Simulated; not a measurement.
# Mn3ZnN, PBE: a self-consistent calculation at fixed positions

Program: an electronic-structure code (development build), plane waves with its own PAW datasets. The cell matches entry 1009051 of the Crystallography Open Database, at 1.019 times its volume per atom.

## Input

Lengths are in Å, energies in eV and positions fractional. Keys for the starting density, mixing and convergence are left out.

```yaml
crystal:
  lattice:
    - [3.926535, 0.0, 0.0]
    - [0.0, 3.926535, 0.0]
    - [0.0, 0.0, 3.926535]
  atoms:
    - { symbol: Mn, position: [0.0, 0.5, 0.5] }
    - { symbol: Mn, position: [0.5, 0.0, 0.5] }
    - { symbol: Mn, position: [0.5, 0.5, 0.0] }
    - { symbol: Zn, position: [0.0, 0.0, 0.0] }
    - { symbol: "N", position: [0.5, 0.5, 0.5] }
kpoints:
  mp_grid: { grid: [5, 5, 5], shift: [0.5, 0.5, 0.5] }
magnetization:
  spin_polarized: false
scf:
  occupations: { method: fermi_dirac }
  lower_state_search: "off"
hamiltonian:
  pseudopotentials: { kind: paw }
  xc: pbe
basis:
  ecutwfc: 420
```

## Result

- Free energy: -15399.5864 eV per cell, -3079.9173 eV per atom (its zero depends on the PAW datasets)
- Energy extrapolated to zero smearing: -15399.4279 eV per cell
- Valence electrons: 62
- k-points at the start of the run: 10
- Spin: not polarised

Electrons near each atom are the smooth valence density's integral over a sphere (radii in Å: Mn 1.40, Zn 1.40, N 1.02). The spheres may overlap, only waves up to 11 Å⁻¹ are summed, and the values aren't ionic charges.

| Atom | Electrons |
|---|---|
| Mn 1 | 14.85 |
| Mn 2 | 14.85 |
| Mn 3 | 14.85 |
| Zn 4 | 11.35 |
| N 5 | 5.12 |

Long-wave Fourier components of the smooth valence density, as its integral over the cell times exp(-iG·r), in electrons:

| h k l | d, Å | Re | Im |
|---|---|---|---|
| 0 0 1 | 3.926 | -6.21 | 0.00 |
| 0 1 0 | 3.926 | -6.21 | 0.00 |
| 1 0 0 | 3.926 | -6.21 | 0.00 |
| 0 1 1 | 2.776 | 1.25 | 0.00 |
| 0 1 -1 | 2.776 | 1.25 | 0.00 |
| 1 0 1 | 2.776 | 1.25 | 0.00 |
| 1 0 -1 | 2.776 | 1.25 | 0.00 |
| 1 1 0 | 2.776 | 1.25 | 0.00 |
| 1 -1 0 | 2.776 | 1.25 | 0.00 |
| 1 1 1 | 2.267 | 29.7 | 0.00 |
| 1 1 -1 | 2.267 | 29.7 | 0.00 |
| 1 -1 1 | 2.267 | 29.7 | 0.00 |
| 1 -1 -1 | 2.267 | 29.7 | 0.00 |
| 0 0 2 | 1.963 | 30.3 | 0.00 |

This state isn't known to be the ground state.
